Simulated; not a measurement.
# Ru4Se8S, r2SCAN: a self-consistent calculation at fixed positions

Program: an electronic-structure code (development build), plane waves with its own PAW datasets. The cell is a crystal's, with a point defect. It was generated, and needn't be a real material.

## Input

Lengths are in Å, energies in eV and positions fractional. Keys for the starting density, mixing and convergence are left out.

```yaml
crystal:
  lattice:
    - [6.091194, -0.019949, -8.2e-05]
    - [-0.019949, 6.021345, 0.003533]
    - [-8.2e-05, 0.003533, 6.004736]
  atoms:
    - { symbol: Ru, position: [0.004172, 0.001424, 0.00345] }
    - { symbol: Ru, position: [0.498677, 0.987, 0.498063] }
    - { symbol: Ru, position: [0.500319, 0.502825, 0.005778] }
    - { symbol: Ru, position: [0.011409, 0.500382, 0.500135] }
    - { symbol: Se, position: [0.387193, 0.382686, 0.380858] }
    - { symbol: Se, position: [0.12244, 0.616784, 0.888728] }
    - { symbol: Se, position: [0.87242, 0.122237, 0.606527] }
    - { symbol: Se, position: [0.613188, 0.879351, 0.121487] }
    - { symbol: Se, position: [0.625502, 0.616283, 0.619885] }
    - { symbol: Se, position: [0.880213, 0.373167, 0.120437] }
    - { symbol: Se, position: [0.112306, 0.888727, 0.38151] }
    - { symbol: Se, position: [0.390327, 0.116733, 0.871666] }
    - { symbol: S, position: [0.318335, 0.697333, 0.548728] }
kpoints:
  mp_grid: { grid: [3, 3, 3], shift: [0.5, 0.5, 0.0] }
magnetization:
  spin_polarized: false
scf:
  occupations: { method: fermi_dirac }
  lower_state_search: "off"
hamiltonian:
  pseudopotentials: { kind: paw }
  xc: r2scan
basis:
  ecutwfc: 500
```

## Result

- Free energy: -68289.6410 eV per cell, -5253.0493 eV per atom (its zero depends on the PAW datasets)
- Energy extrapolated to zero smearing: -68289.5399 eV per cell
- Valence electrons: 198
- k-points at the start of the run: 14
- Spin: not polarised

Electrons near each atom are the smooth valence density's integral over a sphere (radii in Å: Ru 1.40, Se 1.40, S 1.32). The spheres may overlap, only waves up to 11 Å⁻¹ are summed, and the values aren't ionic charges.

| Atom | Electrons |
|---|---|
| Ru 1 | 15.26 |
| Ru 2 | 15.79 |
| Ru 3 | 15.34 |
| Ru 4 | 15.56 |
| Se 5 | 15.49 |
| Se 6 | 15.30 |
| Se 7 | 15.21 |
| Se 8 | 15.23 |
| Se 9 | 15.73 |
| Se 10 | 15.23 |
| Se 11 | 15.72 |
| Se 12 | 15.19 |
| S 13 | 7.08 |

Long-wave Fourier components of the smooth valence density, as its integral over the cell times exp(-iG·r), in electrons:

| h k l | d, Å | Re | Im |
|---|---|---|---|
| 1 0 0 | 6.091 | -3.30 | -3.91 |
| 0 1 0 | 6.021 | -1.26 | 4.60 |
| 0 0 1 | 6.005 | -5.52 | -0.45 |
| 1 -1 0 | 4.296 | -3.85 | 4.69 |
| 1 0 -1 | 4.276 | -0.11 | 4.08 |
| 1 0 1 | 4.276 | 2.39 | 0.68 |
| 1 1 0 | 4.268 | 5.05 | -1.10 |
| 0 1 1 | 4.254 | -1.03 | -3.93 |
| 0 1 -1 | 4.249 | 1.51 | -2.26 |
| 1 -1 -1 | 3.495 | 6.47 | -0.13 |
| 1 -1 1 | 3.493 | 8.56 | -4.99 |
| 1 1 1 | 3.480 | 3.00 | -1.46 |
| 1 1 -1 | 3.478 | 4.31 | 1.52 |
| 2 0 0 | 3.046 | 45.2 | 0.17 |

This state isn't known to be the ground state.
